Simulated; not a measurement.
# Li3H3Ni4Ga4, a composed functional: a self-consistent calculation at fixed positions

Program: an electronic-structure code (development build), plane waves with its own PAW datasets. The cell is a stack of two films. It was generated, and needn't be a real material.

## Input

Lengths are in Å, energies in eV and positions fractional. Keys for the starting density, mixing and convergence are left out.

```yaml
crystal:
  lattice:
    - [2.884007, 0.067717, 0.025048]
    - [-0.783753, -2.704081, 0.03458]
    - [0.165592, -0.28935, 18.70207]
  atoms:
    - { symbol: Li, position: [0.998308, 0.600488, 0.031059] }
    - { symbol: Li, position: [0.590516, 0.946662, 0.141912] }
    - { symbol: Li, position: [0.27157, 0.228437, 0.265141] }
    - { symbol: H, position: [0.346002, 0.224972, 0.092333] }
    - { symbol: H, position: [0.951153, 0.575354, 0.199259] }
    - { symbol: H, position: [0.569777, 0.880216, 0.31261] }
    - { symbol: Ni, position: [0.085236, 0.412081, 0.393616] }
    - { symbol: Ni, position: [0.106386, 0.396592, 0.542063] }
    - { symbol: Ni, position: [0.100348, 0.327062, 0.709061] }
    - { symbol: Ni, position: [0.12717, 0.336593, 0.875403] }
    - { symbol: Ga, position: [0.549342, 0.852195, 0.467891] }
    - { symbol: Ga, position: [0.522543, 0.865701, 0.629029] }
    - { symbol: Ga, position: [0.516952, 0.846059, 0.792506] }
    - { symbol: Ga, position: [0.614301, 0.885519, 0.956674] }
kpoints:
  mp_grid: { grid: [6, 7, 1], shift: [0.0, 0.5, 0.0] }
magnetization:
  spin_polarized: false
scf:
  occupations: { method: fermi_dirac, width: 0.0135 }
  lower_state_search: "off"
hamiltonian:
  pseudopotentials: { kind: paw }
  xc:
    exchange: { pbe: { weight: 1.0, kappa: 0.938, mu: 0.1612 } }
    correlation: { pbe: { weight: 1.0, beta: 0.0355 } }
total_charge: -1
basis:
  ecutwfc: 420
```

## Result

- Free energy: -39012.9056 eV per cell, -2786.6361 eV per atom (its zero depends on the PAW datasets)
- Energy extrapolated to zero smearing: -39012.9042 eV per cell
- Valence electrons: 137
- k-points at the start of the run: 22
- Spin: not polarised

Electrons near each atom are the smooth valence density's integral over a sphere (radii in Å: Li 1.40, H 0.66, Ni 1.38, Ga 1.40). The spheres may overlap, only waves up to 11 Å⁻¹ are summed, and the values aren't ionic charges.

| Atom | Electrons |
|---|---|
| Li 1 | 3.56 |
| Li 2 | 3.09 |
| Li 3 | 2.97 |
| H 4 | 0.69 |
| H 5 | 0.65 |
| H 6 | 0.62 |
| Ni 7 | 17.88 |
| Ni 8 | 18.30 |
| Ni 9 | 18.19 |
| Ni 10 | 18.21 |
| Ga 11 | 13.15 |
| Ga 12 | 12.67 |
| Ga 13 | 12.70 |
| Ga 14 | 12.59 |

Long-wave Fourier components of the smooth valence density, as its integral over the cell times exp(-iG·r), in electrons:

| h k l | d, Å | Re | Im |
|---|---|---|---|
| 0 0 1 | 18.693 | -23.6 | 37.9 |
| 0 0 2 | 9.347 | 12.9 | 18.2 |
| 0 0 3 | 6.231 | -5.38 | -2.14 |
| 0 0 4 | 4.673 | -5.61 | 14.1 |
| 0 0 5 | 3.739 | -2.33 | 5.40 |
| 0 0 6 | 3.115 | -5.01 | -15.0 |
| 1 0 0 | 2.751 | 8.89 | -22.4 |
| 1 0 1 | 2.731 | -0.14 | 9.92 |
| 1 0 -1 | 2.711 | -16.9 | 11.9 |
| 0 1 0 | 2.684 | -11.5 | -11.1 |
| 0 0 7 | 2.670 | 8.95 | 15.5 |
| 0 1 1 | 2.668 | 17.6 | 6.83 |
| 1 0 2 | 2.657 | 4.25 | 12.8 |
| 0 1 -1 | 2.645 | 8.77 | 3.11 |

This state isn't known to be the ground state.
